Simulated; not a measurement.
# Zn4Ca2Sb4, r2SCAN: a self-consistent calculation at fixed positions

Program: an electronic-structure code (development build), plane waves with its own PAW datasets. The cell is strained, with displaced atoms. It was generated, and needn't be a real material.

## Input

Lengths are in Å, energies in eV and positions fractional. Keys for the starting density, mixing and convergence are left out.

```yaml
crystal:
  lattice:
    - [6.597925, 3.787675, 0.169414]
    - [-2.11591, 3.643225, 0.023894]
    - [0.122289, 0.116974, 7.420187]
  atoms:
    - { symbol: Zn, position: [0.157759, 0.543108, 0.629154] }
    - { symbol: Zn, position: [0.651819, 0.997395, 0.636743] }
    - { symbol: Zn, position: [0.326043, 0.02513, 0.356506] }
    - { symbol: Zn, position: [0.829594, 0.489149, 0.372805] }
    - { symbol: Ca, position: [0.980999, 0.983686, 0.005461] }
    - { symbol: Ca, position: [0.506045, 0.493427, 0.023303] }
    - { symbol: Sb, position: [0.187001, 0.566237, 0.242348] }
    - { symbol: Sb, position: [0.665946, 0.937806, 0.255947] }
    - { symbol: Sb, position: [0.341378, 0.971073, 0.771984] }
    - { symbol: Sb, position: [0.830611, 0.47187, 0.75202] }
kpoints:
  mp_grid: { grid: [3, 4, 3], shift: [0.5, 0.0, 0.5] }
magnetization:
  spin_polarized: false
scf:
  occupations: { method: fermi_dirac }
  lower_state_search: "off"
hamiltonian:
  pseudopotentials: { kind: paw }
  xc: r2scan
basis:
  ecutwfc: 500
```

## Result

- Free energy: -42946.5179 eV per cell, -4294.6518 eV per atom (its zero depends on the PAW datasets)
- Energy extrapolated to zero smearing: -42946.5114 eV per cell
- Valence electrons: 128
- k-points at the start of the run: 19
- Spin: not polarised

Electrons near each atom are the smooth valence density's integral over a sphere (radii in Å: Zn 1.40, Ca 1.40, Sb 1.40). The spheres may overlap, only waves up to 11 Å⁻¹ are summed, and the values aren't ionic charges.

| Atom | Electrons |
|---|---|
| Zn 1 | 11.20 |
| Zn 2 | 11.29 |
| Zn 3 | 11.34 |
| Zn 4 | 11.25 |
| Ca 5 | 8.48 |
| Ca 6 | 8.55 |
| Sb 7 | 13.38 |
| Sb 8 | 13.40 |
| Sb 9 | 13.34 |
| Sb 10 | 13.36 |

Long-wave Fourier components of the smooth valence density, as its integral over the cell times exp(-iG·r), in electrons:

| h k l | d, Å | Re | Im |
|---|---|---|---|
| 1 0 0 | 7.602 | -2.62 | 0.69 |
| 0 0 1 | 7.414 | -10.0 | -1.84 |
| 1 0 1 | 5.430 | -2.88 | 0.24 |
| 1 0 -1 | 5.194 | 1.08 | -2.62 |
| 0 1 0 | 4.213 | 0.31 | 9.94 |
| 2 0 0 | 3.801 | -27.1 | 1.10 |
| 0 0 2 | 3.707 | -32.9 | 0.39 |
| 1 -1 0 | 3.693 | -29.9 | -1.38 |
| 0 1 1 | 3.681 | 5.96 | 0.75 |
| 1 1 0 | 3.676 | -20.3 | -0.85 |
| 0 1 -1 | 3.645 | -3.23 | -0.26 |
| 2 0 1 | 3.445 | 12.9 | 7.93 |
| 1 0 2 | 3.392 | 3.35 | 1.63 |
| 1 1 1 | 3.336 | 33.5 | 0.27 |

This state isn't known to be the ground state.
